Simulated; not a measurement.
# SbNi2Mn, r2SCAN with spin-orbit coupling: a self-consistent calculation at fixed positions

Program: an electronic-structure code (development build), plane waves with its own PAW datasets. The cell is a known structure type with other elements put in, then strained and with its atoms displaced. It was generated, and needn't be a real material.

## Input

Lengths are in Å, energies in eV and positions fractional. Keys for the starting density, mixing and convergence are left out.

```yaml
crystal:
  lattice:
    - [-0.012173, 3.010245, 3.006333]
    - [3.008124, -0.001863, 2.996024]
    - [3.003944, 2.995756, 0.002316]
  atoms:
    - { symbol: Sb, position: [0.517878, 0.535619, 0.503409] }
    - { symbol: Ni, position: [0.170492, 0.228471, 0.229563] }
    - { symbol: Ni, position: [0.718318, 0.810398, 0.762198] }
    - { symbol: Mn, position: [0.967514, 0.894781, 0.026942] }
kpoints:
  mp_grid: { grid: [5, 5, 5], shift: [0.5, 0.5, 0.5] }
magnetization:
  noncollinear: true
  spin_orbit: true
scf:
  occupations: { method: gaussian, width: 0.0608 }
hamiltonian:
  pseudopotentials: { kind: paw_fr }
  xc: r2scan
basis:
  ecutwfc: 500
```

## Result

- Free energy: -22076.0978 eV per cell, -5519.0244 eV per atom (its zero depends on the PAW datasets)
- Energy extrapolated to zero smearing: -22076.0920 eV per cell
- Valence electrons: 66
- k-points at the start of the run: 63
- Spin: spinor wavefunctions, with every site's spin moment under 0.01 μB

Electrons near each atom are the smooth valence density's integral over a sphere (radii in Å: Sb 1.40, Ni 1.38, Mn 1.40). The spheres may overlap, only waves up to 11 Å⁻¹ are summed, and the values aren't ionic charges.

| Atom | Electrons |
|---|---|
| Sb 1 | 13.57 |
| Ni 2 | 18.10 |
| Ni 3 | 18.13 |
| Mn 4 | 14.95 |

Long-wave Fourier components of the smooth valence density, as the integral over the cell of the density times exp(-iG·r), in electrons:

| h k l | d, Å | Re | Im |
|---|---|---|---|
| 1 0 0 | 3.485 | 5.37 | 4.92 |
| 0 1 0 | 3.469 | 6.62 | 8.27 |
| 1 1 1 | 3.466 | -14.4 | 7.22 |
| 0 0 1 | 3.462 | 4.24 | -1.65 |
| 0 1 1 | 3.012 | -7.67 | 5.31 |
| 1 0 1 | 3.004 | -5.36 | -10.6 |
| 1 1 0 | 3.000 | -9.38 | -0.60 |
| 1 -1 0 | 2.133 | 32.9 | 7.17 |
| 1 0 -1 | 2.128 | 34.5 | 9.35 |
| 2 1 1 | 2.127 | 24.8 | 13.3 |
| 1 2 1 | 2.123 | 22.5 | 6.35 |
| 1 1 2 | 2.121 | 30.0 | 6.65 |
| 0 1 -1 | 2.118 | 32.9 | 1.39 |
| 1 -1 -1 | 1.820 | 5.01 | -0.87 |

A later search on this cell and these settings reached a lower state, so the state above isn't the ground state.
